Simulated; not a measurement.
# ScAu, PBE +U with spin-orbit coupling: a self-consistent calculation at fixed positions

Program: an electronic-structure code (development build), plane waves with its own PAW datasets. The cell is strained, with displaced atoms. It was generated, and needn't be a real material.

## Input

Lengths are in Å, energies in eV and positions fractional. Keys for the starting density, mixing and convergence are left out.

```yaml
crystal:
  lattice:
    - [3.429523, 0.030208, 0.022696]
    - [0.030208, 3.422023, -0.012041]
    - [0.022696, -0.012041, 3.349358]
  atoms:
    - { symbol: Sc, position: [0.530567, 0.502484, 0.505949] }
    - { symbol: Au, position: [0.029458, 0.035589, 0.995373] }
kpoints:
  mp_grid: { grid: [5, 5, 5], shift: [0.0, 0.5, 0.5] }
magnetization:
  noncollinear: true
  spin_orbit: true
scf:
  occupations: { method: fermi_dirac, width: 0.032 }
hamiltonian:
  pseudopotentials: { kind: paw_fr }
  xc: pbe
  hubbard:
    projectors: all-electron-ortho-atomic
    sites: [{ species: Au, l: d, u: 7.35, j: 0.43 }]
basis:
  ecutwfc: 420
```

## Result

- Free energy: -15323.2079 eV per cell, -7661.6040 eV per atom (its zero depends on the PAW datasets)
- Energy extrapolated to zero smearing: -15323.2039 eV per cell
- Valence electrons: 30
- k-points at the start of the run: 63
- Spin: spinor wavefunctions, with every site's spin moment under 0.01 μB

Electrons near each atom are the smooth valence density's integral over a sphere (radii in Å: Sc 1.40, Au 1.40). The spheres may overlap, only waves up to 11 Å⁻¹ are summed, and the values aren't ionic charges.

| Atom | Electrons |
|---|---|
| Sc 1 | 9.46 |
| Au 2 | 18.02 |

Eigenvalues of the Hubbard occupation matrices (spin and orbital together):

- Au 2 5d: 0.96 0.96 0.97 0.97 0.97 0.97 0.98 0.98 0.99 0.99

Long-wave Fourier components of the smooth valence density, as its integral over the cell times exp(-iG·r), in electrons:

| h k l | d, Å | Re | Im |
|---|---|---|---|
| 1 0 0 | 3.429 | 6.05 | -1.08 |
| 0 1 0 | 3.422 | 5.81 | -2.81 |
| 0 0 1 | 3.349 | 6.05 | 0.64 |
| 1 1 0 | 2.444 | 13.7 | -4.81 |
| 1 0 1 | 2.412 | 14.1 | -2.60 |
| 0 1 -1 | 2.402 | 14.0 | -2.20 |
| 1 -1 0 | 2.401 | 14.2 | -0.53 |
| 0 1 1 | 2.385 | 14.0 | -2.04 |
| 1 0 -1 | 2.380 | 13.9 | -2.71 |
| 1 1 1 | 1.978 | 2.41 | -1.55 |
| 1 1 -1 | 1.970 | 2.17 | -2.19 |
| 1 -1 1 | 1.965 | 2.81 | 1.31 |
| 1 -1 -1 | 1.938 | 2.69 | 0.61 |
| 2 0 0 | 1.714 | 7.79 | -3.07 |

This state isn't known to be the ground state.
